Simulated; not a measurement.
# Ge7MoLi8, r2SCAN: a self-consistent calculation at fixed positions

Program: an electronic-structure code (development build), plane waves with its own PAW datasets. The cell is a crystal's, with a point defect. It was generated, and needn't be a real material.

## Input

Lengths are in Å, energies in eV and positions fractional. Keys for the starting density, mixing and convergence are left out.

```yaml
crystal:
  lattice:
    - [0.060887, 0.058647, 5.654668]
    - [4.603961, -4.86891, 2.829226]
    - [4.731364, 5.0572, -2.726441]
  atoms:
    - { symbol: Ge, position: [0.557478, 0.145128, 0.031638] }
    - { symbol: Ge, position: [0.209108, 0.437434, 0.158675] }
    - { symbol: Ge, position: [0.17781, 0.342043, 0.461756] }
    - { symbol: Mo, position: [0.987624, 0.062205, 0.336692] }
    - { symbol: Ge, position: [0.443171, 0.833141, 0.936058] }
    - { symbol: Ge, position: [0.746794, 0.568401, 0.823268] }
    - { symbol: Ge, position: [0.807413, 0.665758, 0.544252] }
    - { symbol: Ge, position: [0.00718, 0.954358, 0.653655] }
    - { symbol: Li, position: [0.979099, 0.181304, 0.962366] }
    - { symbol: Li, position: [0.657803, 0.532874, 0.200796] }
    - { symbol: Li, position: [0.706926, 0.322474, 0.552078] }
    - { symbol: Li, position: [0.487343, 0.970275, 0.304202] }
    - { symbol: Li, position: [0.027867, 0.813234, 0.053923] }
    - { symbol: Li, position: [0.344385, 0.450662, 0.809242] }
    - { symbol: Li, position: [0.295187, 0.692767, 0.440348] }
    - { symbol: Li, position: [0.501909, 0.041184, 0.685625] }
kpoints:
  mp_grid: { grid: [4, 3, 3], shift: [0.5, 0.5, 0.0] }
magnetization:
  spin_polarized: false
scf:
  occupations: { method: fermi_dirac, width: 0.0567 }
  lower_state_search: "off"
hamiltonian:
  pseudopotentials: { kind: paw }
  xc: r2scan
basis:
  ecutwfc: 500
```

## Result

- Free energy: -36729.7783 eV per cell, -2295.6111 eV per atom (its zero depends on the PAW datasets)
- Energy extrapolated to zero smearing: -36729.7367 eV per cell
- Valence electrons: 136
- k-points at the start of the run: 18
- Spin: not polarised

Electrons near each atom are the smooth valence density's integral over a sphere (radii in Å: Ge 1.40, Mo 1.40, Li 1.40). The spheres may overlap, only waves up to 11 Å⁻¹ are summed, and the values aren't ionic charges.

| Atom | Electrons |
|---|---|
| Ge 1 | 13.13 |
| Ge 2 | 12.93 |
| Ge 3 | 13.11 |
| Mo 4 | 12.63 |
| Ge 5 | 13.17 |
| Ge 6 | 13.13 |
| Ge 7 | 13.01 |
| Ge 8 | 13.07 |
| Li 9 | 2.76 |
| Li 10 | 2.70 |
| Li 11 | 2.91 |
| Li 12 | 2.77 |
| Li 13 | 2.82 |
| Li 14 | 2.77 |
| Li 15 | 2.88 |
| Li 16 | 2.81 |

Long-wave Fourier components of the smooth valence density, as its integral over the cell times exp(-iG·r), in electrons:

| h k l | d, Å | Re | Im |
|---|---|---|---|
| 0 0 1 | 6.950 | -1.57 | 3.16 |
| 0 1 0 | 6.686 | 1.10 | 0.33 |
| 0 1 -1 | 4.989 | 23.6 | -0.90 |
| 1 0 0 | 4.960 | 8.88 | 0.95 |
| 1 1 0 | 4.881 | -14.6 | -3.09 |
| 1 1 -1 | 4.877 | -16.6 | 0.13 |
| 1 0 -1 | 4.790 | -14.0 | 3.38 |
| 0 1 1 | 4.664 | -18.0 | 0.91 |
| 1 0 1 | 3.555 | -49.3 | -4.65 |
| 0 0 2 | 3.475 | 17.0 | -0.51 |
| 1 1 1 | 3.464 | 14.6 | 3.26 |
| 1 1 -2 | 3.461 | -47.4 | 3.21 |
| 1 -1 0 | 3.450 | 15.5 | 2.94 |
| 1 2 -1 | 3.426 | 8.44 | -1.77 |

This state isn't known to be the ground state.
